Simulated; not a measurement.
# Si3Pt9Dy3, PBE: a self-consistent calculation at fixed positions

Program: an electronic-structure code (development build), plane waves with its own PAW datasets. The cell is a known structure type with other elements put in, then strained and with its atoms displaced. It was generated, and needn't be a real material.

## Input

Lengths are in Å, energies in eV and positions fractional. Keys for the starting density, mixing and convergence are left out.

```yaml
crystal:
  lattice:
    - [5.127903, 9.251632, 0.133841]
    - [-5.347705, 9.378535, 0.145141]
    - [-0.003387, 0.048272, 2.973073]
  atoms:
    - { symbol: Si, position: [0.995902, 0.00953, 0.465554] }
    - { symbol: Si, position: [0.343396, 0.320822, 0.014217] }
    - { symbol: Si, position: [0.658236, 0.668661, 0.015433] }
    - { symbol: Pt, position: [0.517436, 0.317864, 0.494402] }
    - { symbol: Pt, position: [0.332802, 0.17249, 0.509316] }
    - { symbol: Pt, position: [0.179317, 0.501, 0.469729] }
    - { symbol: Pt, position: [0.825547, 0.701268, 0.500685] }
    - { symbol: Pt, position: [0.48678, 0.854397, 0.530164] }
    - { symbol: Pt, position: [0.688607, 0.476903, 0.490098] }
    - { symbol: Dy, position: [0.309531, 0.678249, 0.039832] }
    - { symbol: Dy, position: [0.658308, 0.002011, 0.015505] }
    - { symbol: Dy, position: [0.007961, 0.326928, 0.988873] }
    - { symbol: Pt, position: [0.822047, 0.180284, 0.967962] }
    - { symbol: Pt, position: [0.15847, 0.989356, 0.937025] }
    - { symbol: Pt, position: [9.0e-05, 0.828203, 0.983141] }
kpoints:
  mp_grid: { grid: [2, 2, 6], shift: [0.5, 0.0, 0.0] }
magnetization:
  spin_polarized: false
scf:
  occupations: { method: fermi_dirac }
  lower_state_search: "off"
hamiltonian:
  pseudopotentials: { kind: paw }
  xc: pbe
basis:
  ecutwfc: 420
```

## Result

- Free energy: -146428.6050 eV per cell, -9761.9070 eV per atom (its zero depends on the PAW datasets)
- Energy extrapolated to zero smearing: -146427.3709 eV per cell
- Valence electrons: 234
- k-points at the start of the run: 12
- Spin: not polarised

Electrons near each atom are the smooth valence density's integral over a sphere (radii in Å: Si 1.40, Pt 1.40, Dy 1.40). The spheres may overlap, only waves up to 11 Å⁻¹ are summed, and the values aren't ionic charges.

| Atom | Electrons |
|---|---|
| Si 1 | 4.73 |
| Si 2 | 4.80 |
| Si 3 | 3.98 |
| Pt 4 | 17.02 |
| Pt 5 | 17.20 |
| Pt 6 | 17.02 |
| Pt 7 | 16.90 |
| Pt 8 | 16.95 |
| Pt 9 | 16.94 |
| Dy 10 | 17.97 |
| Dy 11 | 17.93 |
| Dy 12 | 17.91 |
| Pt 13 | 17.05 |
| Pt 14 | 17.25 |
| Pt 15 | 16.99 |

Long-wave Fourier components of the smooth valence density, as its integral over the cell times exp(-iG·r), in electrons:

| h k l | d, Å | Re | Im |
|---|---|---|---|
| 1 1 0 | 9.310 | 1.53 | 6.55 |
| 0 1 0 | 9.223 | 6.68 | -2.71 |
| 1 0 0 | 9.037 | 1.38 | -0.33 |
| 1 2 0 | 5.396 | -4.24 | 0.24 |
| 2 1 0 | 5.284 | 11.4 | -6.68 |
| 1 -1 0 | 5.237 | -4.39 | -1.16 |
| 2 2 0 | 4.655 | 2.35 | -4.18 |
| 0 2 0 | 4.611 | -11.2 | 11.1 |
| 2 0 0 | 4.518 | -8.95 | -4.83 |
| 2 3 0 | 3.535 | 7.93 | 0.14 |
| 1 3 0 | 3.521 | 9.58 | -6.36 |
| 3 2 0 | 3.482 | 5.13 | -4.09 |
| 1 -2 0 | 3.446 | 0.69 | -2.51 |
| 3 1 0 | 3.438 | -4.35 | -6.50 |

This state isn't known to be the ground state.
